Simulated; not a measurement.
# Ti2Fe4O8, a composed functional: a self-consistent calculation at fixed positions

Program: an electronic-structure code (development build), plane waves with its own PAW datasets. The cell is a known structure type with other elements put in, at an estimated volume. It was generated, and needn't be a real material.

## Input

Lengths are in Å, energies in eV and positions fractional. Keys for the starting density, mixing and convergence are left out.

```yaml
crystal:
  lattice:
    - [0.0, 4.15996445, 4.15996445]
    - [4.15996445, 0.0, 4.15996445]
    - [4.15996445, 4.15996445, 0.0]
  atoms:
    - { symbol: Ti, position: [0.0, 0.0, 0.0] }
    - { symbol: Ti, position: [0.25, 0.25, 0.25] }
    - { symbol: Fe, position: [0.625, 0.625, 0.625] }
    - { symbol: Fe, position: [0.125, 0.625, 0.625] }
    - { symbol: Fe, position: [0.625, 0.625, 0.125] }
    - { symbol: Fe, position: [0.625, 0.125, 0.625] }
    - { symbol: O, position: [0.38, 0.38, 0.38] }
    - { symbol: O, position: [0.39, 0.87, 0.87] }
    - { symbol: O, position: [0.38, 0.38, 0.86] }
    - { symbol: O, position: [0.87, 0.39, 0.87] }
    - { symbol: O, position: [0.86, 0.38, 0.38] }
    - { symbol: O, position: [0.87, 0.87, 0.87] }
    - { symbol: O, position: [0.38, 0.86, 0.38] }
    - { symbol: O, position: [0.87, 0.87, 0.39] }
kpoints:
  mp_grid: { grid: [4, 4, 4], shift: [0.0, 0.0, 0.0] }
magnetization:
  spin_polarized: false
scf:
  occupations: { method: cold, width: 0.0179 }
  lower_state_search: "off"
hamiltonian:
  pseudopotentials: { kind: paw }
  xc: { exchange: pbe, correlation: lyp }
basis:
  ecutwfc: 420
```

## Result

- Free energy: -27474.5352 eV per cell, -1962.4668 eV per atom (its zero depends on the PAW datasets)
- Energy extrapolated to zero smearing: -27474.5352 eV per cell
- Valence electrons: 136
- k-points at the start of the run: 8
- Spin: not polarised

Electrons near each atom are the smooth valence density's integral over a sphere (radii in Å: Ti 1.40, Fe 1.40, O 0.95). The spheres may overlap, only waves up to 11 Å⁻¹ are summed, and the values aren't ionic charges.

| Atom | Electrons |
|---|---|
| Ti 1 | 12.01 |
| Ti 2 | 12.01 |
| Fe 3 | 16.09 |
| Fe 4 | 16.09 |
| Fe 5 | 16.09 |
| Fe 6 | 16.09 |
| O 7 | 5.74 |
| O 8 | 5.74 |
| O 9 | 5.74 |
| O 10 | 5.74 |
| O 11 | 5.74 |
| O 12 | 5.74 |
| O 13 | 5.74 |
| O 14 | 5.74 |

Long-wave Fourier components of the smooth valence density, as its integral over the cell times exp(-iG·r), in electrons:

| h k l | d, Å | Re | Im |
|---|---|---|---|
| 0 0 1 | 4.803 | -11.5 | 11.5 |
| 0 1 0 | 4.803 | -11.5 | 11.5 |
| 1 0 0 | 4.803 | -11.5 | 11.5 |
| 1 1 1 | 4.803 | -11.5 | -11.5 |
| 0 1 -1 | 2.942 | 14.3 | 0.00 |
| 1 0 -1 | 2.942 | 14.3 | 0.00 |
| 1 1 2 | 2.942 | 14.3 | 0.00 |
| 1 2 1 | 2.942 | 14.3 | 0.00 |
| 1 -1 0 | 2.942 | 14.3 | 0.00 |
| 2 1 1 | 2.942 | 14.3 | 0.00 |
| 0 1 2 | 2.509 | 20.4 | 20.4 |
| 0 2 1 | 2.509 | 20.4 | 20.4 |
| 1 0 2 | 2.509 | 20.4 | 20.4 |
| 1 -1 1 | 2.509 | 20.4 | -20.4 |

This state isn't known to be the ground state.
